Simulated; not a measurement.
# Te2Sn2U2, r2SCAN +U: a self-consistent calculation at fixed positions

Program: an electronic-structure code (development build), plane waves with its own PAW datasets. The cell matches entry 1537527 of the Crystallography Open Database, at 1.036 times its volume per atom.

## Input

Lengths are in Å, energies in eV and positions fractional. Keys for the starting density, mixing and convergence are left out.

```yaml
crystal:
  lattice:
    - [4.310329, 0.0, 0.0]
    - [0.0, 4.310329, 0.0]
    - [0.0, 0.0, 9.240048]
  atoms:
    - { symbol: Te, position: [0.0, 0.5, 0.6287] }
    - { symbol: Te, position: [0.5, 0.0, 0.3713] }
    - { symbol: Sn, position: [0.0, 0.0, 0.0] }
    - { symbol: Sn, position: [0.5, 0.5, 0.0] }
    - { symbol: U, position: [0.0, 0.5, 0.2734] }
    - { symbol: U, position: [0.5, 0.0, 0.7266] }
kpoints:
  mp_grid: { grid: [4, 4, 2], shift: [0.5, 0.5, 0.0] }
magnetization:
  spin_polarized: false
scf:
  occupations: { method: fermi_dirac, width: 0.0596 }
hamiltonian:
  pseudopotentials: { kind: paw }
  xc: r2scan
  hubbard:
    projectors: all-electron-ortho-atomic
    sites: [{ species: U, l: f, u_eff: 6.35 }]
basis:
  ecutwfc: 500
```

## Result

- Free energy: -54262.8450 eV per cell, -9043.8075 eV per atom (its zero depends on the PAW datasets)
- Energy extrapolated to zero smearing: -54262.8448 eV per cell
- Valence electrons: 88
- k-points at the start of the run: 6
- Spin: not polarised

Electrons near each atom are the smooth valence density's integral over a sphere (radii in Å: Te 1.40, Sn 1.40, U 1.40). The spheres may overlap, only waves up to 11 Å⁻¹ are summed, and the values aren't ionic charges.

| Atom | Electrons |
|---|---|
| Te 1 | 14.27 |
| Te 2 | 14.27 |
| Sn 3 | 12.32 |
| Sn 4 | 12.32 |
| U 5 | 10.64 |
| U 6 | 10.64 |

Eigenvalues of the Hubbard occupation matrices (for one spin):

- U 5 5f: 0.01 0.01 0.02 0.03 0.04 0.04 0.99
- U 6 5f: 0.01 0.01 0.02 0.03 0.04 0.04 0.99

Long-wave Fourier components of the smooth valence density, as the integral over the cell of the density times exp(-iG·r), in electrons:

| h k l | d, Å | Re | Im |
|---|---|---|---|
| 0 0 1 | 9.240 | 1.89 | 0.00 |
| 0 0 2 | 4.620 | 3.45 | 0.00 |
| 0 1 1 | 3.906 | 0.00 | -1.50 |
| 0 1 -1 | 3.906 | 0.00 | 1.50 |
| 1 0 1 | 3.906 | 0.00 | 1.50 |
| 1 0 -1 | 3.906 | 0.00 | -1.50 |
| 0 1 2 | 3.152 | 0.00 | 16.4 |
| 0 1 -2 | 3.152 | 0.00 | -16.4 |
| 1 0 2 | 3.152 | 0.00 | -16.4 |
| 1 0 -2 | 3.152 | 0.00 | 16.4 |
| 0 0 3 | 3.080 | 35.6 | 0.00 |
| 1 1 0 | 3.048 | -13.3 | 0.00 |
| 1 -1 0 | 3.048 | -13.3 | 0.00 |
| 1 1 1 | 2.894 | 29.9 | 0.00 |

This state isn't known to be the ground state.
